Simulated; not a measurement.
# Si4In2Sn4, PBE: a self-consistent calculation at fixed positions

Program: an electronic-structure code (development build), plane waves with its own PAW datasets. The cell is a known structure type with other elements put in, at an estimated volume. It was generated, and needn't be a real material.

## Input

Lengths are in Å, energies in eV and positions fractional. Keys for the starting density, mixing and convergence are left out.

```yaml
crystal:
  lattice:
    - [5.721983, 3.541658, 0.0]
    - [5.721983, -3.541658, 0.0]
    - [0.0, 0.0, -6.256777]
  atoms:
    - { symbol: Si, position: [0.3345, 0.0255, 0.7231] }
    - { symbol: Si, position: [0.6655, 0.9745, 0.2231] }
    - { symbol: Si, position: [0.9745, 0.6655, 0.7231] }
    - { symbol: Si, position: [0.0255, 0.3345, 0.2231] }
    - { symbol: In, position: [0.215, 0.785, 0.77] }
    - { symbol: In, position: [0.785, 0.215, 0.27] }
    - { symbol: Sn, position: [0.3439, 0.0903, 0.3717] }
    - { symbol: Sn, position: [0.6561, 0.9097, 0.8717] }
    - { symbol: Sn, position: [0.9097, 0.6561, 0.3717] }
    - { symbol: Sn, position: [0.0903, 0.3439, 0.8717] }
kpoints:
  mp_grid: { grid: [3, 3, 3], shift: [0.5, 0.5, 0.5] }
magnetization:
  spin_polarized: false
scf:
  occupations: { method: fermi_dirac }
  lower_state_search: "off"
hamiltonian:
  pseudopotentials: { kind: paw }
  xc: pbe
basis:
  ecutwfc: 420
```

## Result

- Free energy: -37815.1725 eV per cell, -3781.5172 eV per atom (its zero depends on the PAW datasets)
- Energy extrapolated to zero smearing: -37815.1031 eV per cell
- Valence electrons: 98
- k-points at the start of the run: 8
- Spin: not polarised

Electrons near each atom are the smooth valence density's integral over a sphere (radii in Å: Si 1.40, In 1.40, Sn 1.40). The spheres may overlap, only waves up to 11 Å⁻¹ are summed, and the values aren't ionic charges.

| Atom | Electrons |
|---|---|
| Si 1 | 4.64 |
| Si 2 | 4.64 |
| Si 3 | 4.64 |
| Si 4 | 4.64 |
| In 5 | 11.99 |
| In 6 | 11.99 |
| Sn 7 | 12.97 |
| Sn 8 | 12.97 |
| Sn 9 | 12.97 |
| Sn 10 | 12.97 |

Long-wave Fourier components of the smooth valence density, as its integral over the cell times exp(-iG·r), in electrons:

| h k l | d, Å | Re | Im |
|---|---|---|---|
| 0 1 0 | 6.023 | 14.5 | 0.00 |
| 1 0 0 | 6.023 | 14.5 | 0.00 |
| 1 1 0 | 5.722 | -28.6 | 0.00 |
| 1 0 1 | 4.339 | 17.4 | 2.43 |
| 1 0 -1 | 4.339 | -17.4 | 2.43 |
| 0 1 1 | 4.339 | -17.4 | -2.43 |
| 0 1 -1 | 4.339 | 17.4 | -2.43 |
| 1 -1 0 | 3.542 | -18.8 | 0.00 |
| 1 2 0 | 3.359 | -14.2 | 0.00 |
| 2 1 0 | 3.359 | -14.2 | 0.00 |
| 0 0 2 | 3.128 | -21.6 | 36.0 |
| 1 -1 1 | 3.082 | -12.9 | 23.1 |
| 1 -1 -1 | 3.082 | 12.9 | 23.1 |
| 0 2 0 | 3.011 | -11.9 | 0.00 |

This state isn't known to be the ground state.
